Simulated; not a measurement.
# Ga2V6, PBE: a self-consistent calculation at fixed positions

Program: an electronic-structure code (development build), plane waves with its own PAW datasets. The cell is a known structure type with other elements put in, then strained and with its atoms displaced. It was generated, and needn't be a real material.

## Input

Lengths are in Å, energies in eV and positions fractional. Keys for the starting density, mixing and convergence are left out.

```yaml
crystal:
  lattice:
    - [4.609648, -0.027174, 0.025898]
    - [-0.027174, 4.658884, 0.058282]
    - [0.025898, 0.058282, 4.686132]
  atoms:
    - { symbol: Ga, position: [0.008035, 0.006552, 0.005183] }
    - { symbol: Ga, position: [0.496277, 0.491551, 0.506911] }
    - { symbol: V, position: [0.249256, 0.993141, 0.503604] }
    - { symbol: V, position: [0.508206, 0.747422, 0.997992] }
    - { symbol: V, position: [0.750996, 0.997484, 0.502367] }
    - { symbol: V, position: [0.498826, 0.253332, 0.991852] }
    - { symbol: V, position: [0.001389, 0.497048, 0.759395] }
    - { symbol: V, position: [0.994405, 0.498669, 0.251915] }
kpoints:
  mp_grid: { grid: [4, 4, 4], shift: [0.5, 0.0, 0.0] }
magnetization:
  spin_polarized: false
scf:
  occupations: { method: fermi_dirac }
  lower_state_search: "off"
hamiltonian:
  pseudopotentials: { kind: paw }
  xc: pbe
basis:
  ecutwfc: 420
```

## Result

- Free energy: -25041.5939 eV per cell, -3130.1992 eV per atom (its zero depends on the PAW datasets)
- Energy extrapolated to zero smearing: -25041.3886 eV per cell
- Valence electrons: 104
- k-points at the start of the run: 32
- Spin: not polarised

Electrons near each atom are the smooth valence density's integral over a sphere (radii in Å: Ga 1.40, V 1.40). The spheres may overlap, only waves up to 11 Å⁻¹ are summed, and the values aren't ionic charges.

| Atom | Electrons |
|---|---|
| Ga 1 | 12.79 |
| Ga 2 | 12.79 |
| V 3 | 12.74 |
| V 4 | 12.70 |
| V 5 | 12.73 |
| V 6 | 12.74 |
| V 7 | 12.72 |
| V 8 | 12.70 |

Long-wave Fourier components of the smooth valence density, as its integral over the cell times exp(-iG·r), in electrons:

| h k l | d, Å | Re | Im |
|---|---|---|---|
| 0 0 1 | 4.685 | 0.50 | 1.20 |
| 0 1 0 | 4.658 | -0.40 | -0.70 |
| 1 0 0 | 4.609 | 0.12 | -0.06 |
| 0 1 1 | 3.345 | 0.87 | -0.81 |
| 1 0 1 | 3.304 | 2.04 | -1.19 |
| 1 -1 0 | 3.296 | 1.98 | -0.39 |
| 1 0 -1 | 3.267 | 1.14 | 1.44 |
| 0 1 -1 | 3.262 | 0.04 | -0.03 |
| 1 1 0 | 3.257 | 1.37 | -0.61 |
| 1 -1 -1 | 2.708 | 0.57 | 0.06 |
| 1 1 1 | 2.707 | -1.40 | -1.36 |
| 1 -1 1 | 2.683 | 0.46 | 0.29 |
| 1 1 -1 | 2.643 | -0.28 | -1.55 |
| 0 0 2 | 2.342 | 29.1 | 0.13 |

This state isn't known to be the ground state.
